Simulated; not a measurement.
# Rh4Er2, r2SCAN: a self-consistent calculation at fixed positions

Program: an electronic-structure code (development build), plane waves with its own PAW datasets. The cell is a known structure type with other elements put in, then strained and with its atoms displaced. It was generated, and needn't be a real material.

## Input

Lengths are in Å, energies in eV and positions fractional. Keys for the starting density, mixing and convergence are left out.

```yaml
crystal:
  lattice:
    - [-0.025178, 3.71373, 3.761887]
    - [3.590814, 0.037493, 3.699216]
    - [3.694175, 3.754421, -0.065868]
  atoms:
    - { symbol: Rh, position: [0.662707, 0.632379, 0.633392] }
    - { symbol: Rh, position: [0.11492, 0.682049, 0.636974] }
    - { symbol: Rh, position: [0.551066, 0.651668, 0.100893] }
    - { symbol: Rh, position: [0.62495, 0.058147, 0.660593] }
    - { symbol: Er, position: [0.032781, 0.94294, 0.984222] }
    - { symbol: Er, position: [0.282647, 0.248225, 0.276423] }
kpoints:
  mp_grid: { grid: [4, 4, 4], shift: [0.0, 0.0, 0.0] }
magnetization:
  spin_polarized: false
scf:
  occupations: { method: fermi_dirac, width: 0.1074 }
  lower_state_search: standard
hamiltonian:
  pseudopotentials: { kind: paw }
  xc: r2scan
basis:
  ecutwfc: 500
```

## Result

- Free energy: -49854.3845 eV per cell, -8309.0641 eV per atom (its zero depends on the PAW datasets)
- Energy extrapolated to zero smearing: -49853.9485 eV per cell
- Valence electrons: 112
- k-points at the start of the run: 36
- Spin: not polarised

Electrons near each atom are the smooth valence density's integral over a sphere (radii in Å: Rh 1.40, Er 1.40). The spheres may overlap, only waves up to 11 Å⁻¹ are summed, and the values aren't ionic charges.

| Atom | Electrons |
|---|---|
| Rh 1 | 16.90 |
| Rh 2 | 16.66 |
| Rh 3 | 16.83 |
| Rh 4 | 17.00 |
| Er 5 | 20.32 |
| Er 6 | 20.18 |

Long-wave Fourier components of the smooth valence density, as the integral over the cell of the density times exp(-iG·r), in electrons:

| h k l | d, Å | Re | Im |
|---|---|---|---|
| 0 0 1 | 4.366 | 0.45 | 8.15 |
| 1 0 0 | 4.301 | -5.62 | -4.46 |
| 1 1 1 | 4.264 | 11.0 | -2.68 |
| 0 1 0 | 4.205 | 6.66 | 16.8 |
| 1 1 0 | 3.762 | -1.13 | 5.10 |
| 1 0 1 | 3.715 | -12.4 | 2.78 |
| 0 1 1 | 3.653 | -10.1 | 10.7 |
| 1 0 -1 | 2.667 | 26.1 | -8.53 |
| 0 1 -1 | 2.644 | 27.8 | 0.39 |
| 2 1 1 | 2.643 | 22.4 | 11.0 |
| 1 1 2 | 2.633 | 25.2 | -8.24 |
| 1 -1 0 | 2.577 | 23.2 | -6.05 |
| 1 2 1 | 2.576 | 22.4 | -2.48 |
| 1 1 -1 | 2.287 | 26.0 | -17.1 |

This state isn't known to be the ground state. Spin polarisation was switched off, and a magnetic state may lie much lower.
